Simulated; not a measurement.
# Lu2Zn2, r2SCAN: a self-consistent calculation at fixed positions

Program: an electronic-structure code (development build), plane waves with its own PAW datasets. The cell is disordered. It was generated, and needn't be a real material.

## Input

Lengths are in Å, energies in eV and positions fractional. Keys for the starting density, mixing and convergence are left out.

```yaml
crystal:
  lattice:
    - [3.847853, -1.551547, -0.139802]
    - [3.719272, 3.66538, 0.379203]
    - [0.467758, -0.996481, 4.684265]
  atoms:
    - { symbol: Lu, position: [0.298762, 0.100351, 0.326397] }
    - { symbol: Lu, position: [0.959571, 0.828527, 0.828559] }
    - { symbol: Zn, position: [0.604827, 0.521946, 0.469681] }
    - { symbol: Zn, position: [0.603075, 0.415833, 0.969962] }
kpoints:
  mp_grid: { grid: [5, 4, 4], shift: [0.5, 0.5, 0.0] }
magnetization:
  spin_polarized: false
scf:
  occupations: { method: fermi_dirac }
  lower_state_search: "off"
hamiltonian:
  pseudopotentials: { kind: paw }
  xc: r2scan
basis:
  ecutwfc: 500
```

## Result

- Free energy: -36138.5580 eV per cell, -9034.6395 eV per atom (its zero depends on the PAW datasets)
- Energy extrapolated to zero smearing: -36138.5006 eV per cell
- Valence electrons: 74
- k-points at the start of the run: 40
- Spin: not polarised

Electrons near each atom are the smooth valence density's integral over a sphere (radii in Å: Lu 1.40, Zn 1.40). The spheres may overlap, only waves up to 11 Å⁻¹ are summed, and the values aren't ionic charges.

| Atom | Electrons |
|---|---|
| Lu 1 | 22.78 |
| Lu 2 | 22.79 |
| Zn 3 | 11.41 |
| Zn 4 | 11.39 |

Long-wave Fourier components of the smooth valence density, as its integral over the cell times exp(-iG·r), in electrons:

| h k l | d, Å | Re | Im |
|---|---|---|---|
| 0 1 0 | 4.801 | 7.87 | 2.35 |
| 0 0 1 | 4.758 | 0.27 | -0.15 |
| 1 1 0 | 3.790 | 5.12 | -0.59 |
| 1 0 0 | 3.772 | -2.28 | -2.00 |
| 0 1 -1 | 3.494 | 21.4 | 12.3 |
| 0 1 1 | 3.276 | -23.8 | 1.57 |
| 1 0 1 | 3.197 | -8.35 | 29.7 |
| 1 1 1 | 3.119 | -14.1 | 34.5 |
| 1 1 -1 | 2.831 | 34.0 | 1.26 |
| 1 0 -1 | 2.763 | 26.8 | -9.13 |
| 1 2 0 | 2.534 | -38.2 | 13.3 |
| 1 -1 0 | 2.518 | 24.6 | -36.4 |
| 0 2 0 | 2.401 | 6.70 | 2.51 |
| 0 0 2 | 2.379 | -3.13 | 29.7 |

This state isn't known to be the ground state.
